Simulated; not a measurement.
# Li2Nb2O6, a composed functional: a self-consistent calculation at fixed positions

Program: an electronic-structure code (development build), plane waves with its own PAW datasets. The cell matches entry 9016248 of the Crystallography Open Database, at 0.991 times its volume per atom.

## Input

Lengths are in Å, energies in eV and positions fractional. Keys for the starting density, mixing and convergence are left out.

```yaml
crystal:
  lattice:
    - [2.59792567, 1.4999083, 4.77050332]
    - [-2.59792567, 1.4999083, 4.77050332]
    - [0.0, -2.99982657, 4.77050332]
  atoms:
    - { symbol: Li, position: [0.379, 0.379, 0.379] }
    - { symbol: Li, position: [0.621, 0.621, 0.621] }
    - { symbol: Nb, position: [0.1457, 0.1457, 0.1457] }
    - { symbol: Nb, position: [0.8543, 0.8543, 0.8543] }
    - { symbol: O, position: [0.546, 0.943, 0.225] }
    - { symbol: O, position: [0.225, 0.546, 0.943] }
    - { symbol: O, position: [0.943, 0.225, 0.546] }
    - { symbol: O, position: [0.454, 0.057, 0.775] }
    - { symbol: O, position: [0.775, 0.454, 0.057] }
    - { symbol: O, position: [0.057, 0.775, 0.454] }
kpoints:
  mp_grid: { grid: [4, 4, 4], shift: [0.5, 0.5, 0.5] }
magnetization:
  spin_polarized: false
scf:
  occupations: { method: fermi_dirac }
  lower_state_search: "off"
hamiltonian:
  pseudopotentials: { kind: paw }
  xc: { exchange: { slater: 0.83, b88: 0.17 }, correlation: pbe }
basis:
  ecutwfc: 420
```

## Result

- Free energy: -12568.1633 eV per cell, -1256.8163 eV per atom (its zero depends on the PAW datasets)
- Energy extrapolated to zero smearing: -12568.1633 eV per cell
- Valence electrons: 68
- k-points at the start of the run: 12
- Spin: not polarised

Electrons near each atom are the smooth valence density's integral over a sphere (radii in Å: Li 1.40, Nb 1.40, O 0.95). The spheres may overlap, only waves up to 11 Å⁻¹ are summed, and the values aren't ionic charges.

| Atom | Electrons |
|---|---|
| Li 1 | 3.15 |
| Li 2 | 3.15 |
| Nb 3 | 12.29 |
| Nb 4 | 12.29 |
| O 5 | 5.72 |
| O 6 | 5.72 |
| O 7 | 5.72 |
| O 8 | 5.72 |
| O 9 | 5.72 |
| O 10 | 5.72 |

Long-wave Fourier components of the smooth valence density, as its integral over the cell times exp(-iG·r), in electrons:

| h k l | d, Å | Re | Im |
|---|---|---|---|
| 1 1 1 | 4.771 | -21.9 | 0.00 |
| 0 0 1 | 4.293 | 9.04 | 0.00 |
| 0 1 0 | 4.293 | 9.04 | 0.00 |
| 1 0 0 | 4.293 | 9.04 | 0.00 |
| 0 1 1 | 3.809 | -7.79 | 0.00 |
| 1 0 1 | 3.809 | -7.79 | 0.00 |
| 1 1 0 | 3.809 | -7.79 | 0.00 |
| 1 1 2 | 2.800 | -11.6 | 0.00 |
| 1 2 1 | 2.800 | -11.6 | 0.00 |
| 2 1 1 | 2.800 | -11.6 | 0.00 |
| 0 1 -1 | 2.598 | 3.04 | 0.00 |
| 1 0 -1 | 2.598 | 3.04 | 0.00 |
| 1 -1 0 | 2.598 | 3.04 | 0.00 |
| 1 2 2 | 2.415 | 1.50 | 0.00 |

This state isn't known to be the ground state.
